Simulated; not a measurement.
# Pb4F12, a composed functional: a self-consistent calculation at fixed positions

Program: an electronic-structure code (development build), plane waves with its own PAW datasets. The cell is a known structure type with other elements put in, at an estimated volume. It was generated, and needn't be a real material.

## Input

Lengths are in Å, energies in eV and positions fractional. Keys for the starting density, mixing and convergence are left out.

```yaml
crystal:
  lattice:
    - [6.634122, 0.0, 0.0]
    - [0.0, 7.093052, 0.0]
    - [0.0, 0.0, 4.895058]
  atoms:
    - { symbol: Pb, position: [0.3547, 0.25, 0.0349] }
    - { symbol: Pb, position: [0.1453, 0.75, 0.5349] }
    - { symbol: Pb, position: [0.8547, 0.25, 0.4651] }
    - { symbol: Pb, position: [0.6453, 0.75, 0.9651] }
    - { symbol: F, position: [0.1652, 0.0577, 0.3528] }
    - { symbol: F, position: [0.3348, 0.9423, 0.8528] }
    - { symbol: F, position: [0.6652, 0.4423, 0.1472] }
    - { symbol: F, position: [0.8348, 0.5577, 0.6472] }
    - { symbol: F, position: [0.8348, 0.9423, 0.6472] }
    - { symbol: F, position: [0.6652, 0.0577, 0.1472] }
    - { symbol: F, position: [0.3348, 0.5577, 0.8528] }
    - { symbol: F, position: [0.1652, 0.4423, 0.3528] }
    - { symbol: F, position: [0.5361, 0.25, 0.6271] }
    - { symbol: F, position: [0.9639, 0.75, 0.1271] }
    - { symbol: F, position: [0.0361, 0.25, 0.8729] }
    - { symbol: F, position: [0.4639, 0.75, 0.3729] }
kpoints:
  mp_grid: { grid: [3, 3, 4], shift: [0.0, 0.0, 0.0] }
magnetization:
  spin_polarized: false
scf:
  occupations: { method: fermi_dirac }
  lower_state_search: "off"
hamiltonian:
  pseudopotentials: { kind: paw }
  xc: { exchange: r2scan, correlation: pbe }
total_charge: 1
basis:
  ecutwfc: 500
```

## Result

- Free energy: -57398.5572 eV per cell, -3587.4098 eV per atom (its zero depends on the PAW datasets)
- Energy extrapolated to zero smearing: -57398.4633 eV per cell
- Valence electrons: 139
- k-points at the start of the run: 12
- Spin: not polarised

Electrons near each atom are the smooth valence density's integral over a sphere (radii in Å: Pb 1.40, F 0.96). The spheres may overlap, only waves up to 11 Å⁻¹ are summed, and the values aren't ionic charges.

| Atom | Electrons |
|---|---|
| Pb 1 | 11.53 |
| Pb 2 | 11.53 |
| Pb 3 | 11.53 |
| Pb 4 | 11.53 |
| F 5 | 6.65 |
| F 6 | 6.65 |
| F 7 | 6.65 |
| F 8 | 6.65 |
| F 9 | 6.65 |
| F 10 | 6.65 |
| F 11 | 6.65 |
| F 12 | 6.65 |
| F 13 | 6.67 |
| F 14 | 6.67 |
| F 15 | 6.67 |
| F 16 | 6.67 |

Long-wave Fourier components of the smooth valence density, as its integral over the cell times exp(-iG·r), in electrons:

| h k l | d, Å | Re | Im |
|---|---|---|---|
| 0 1 1 | 4.029 | -4.30 | 0.00 |
| 0 1 -1 | 4.029 | 4.30 | 0.00 |
| 1 0 1 | 3.939 | -20.0 | 0.00 |
| 1 0 -1 | 3.939 | -20.0 | 0.00 |
| 0 2 0 | 3.546 | -22.1 | 0.00 |
| 1 1 1 | 3.444 | -20.7 | 0.00 |
| 1 1 -1 | 3.444 | -20.7 | 0.00 |
| 1 -1 1 | 3.444 | 20.7 | 0.00 |
| 1 -1 -1 | 3.444 | 20.7 | 0.00 |
| 2 0 0 | 3.317 | -9.56 | 0.00 |
| 2 1 0 | 3.005 | 5.29 | 0.00 |
| 2 -1 0 | 3.005 | -5.29 | 0.00 |
| 2 0 1 | 2.746 | -16.8 | 0.00 |
| 2 0 -1 | 2.746 | 16.8 | 0.00 |

This state isn't known to be the ground state.
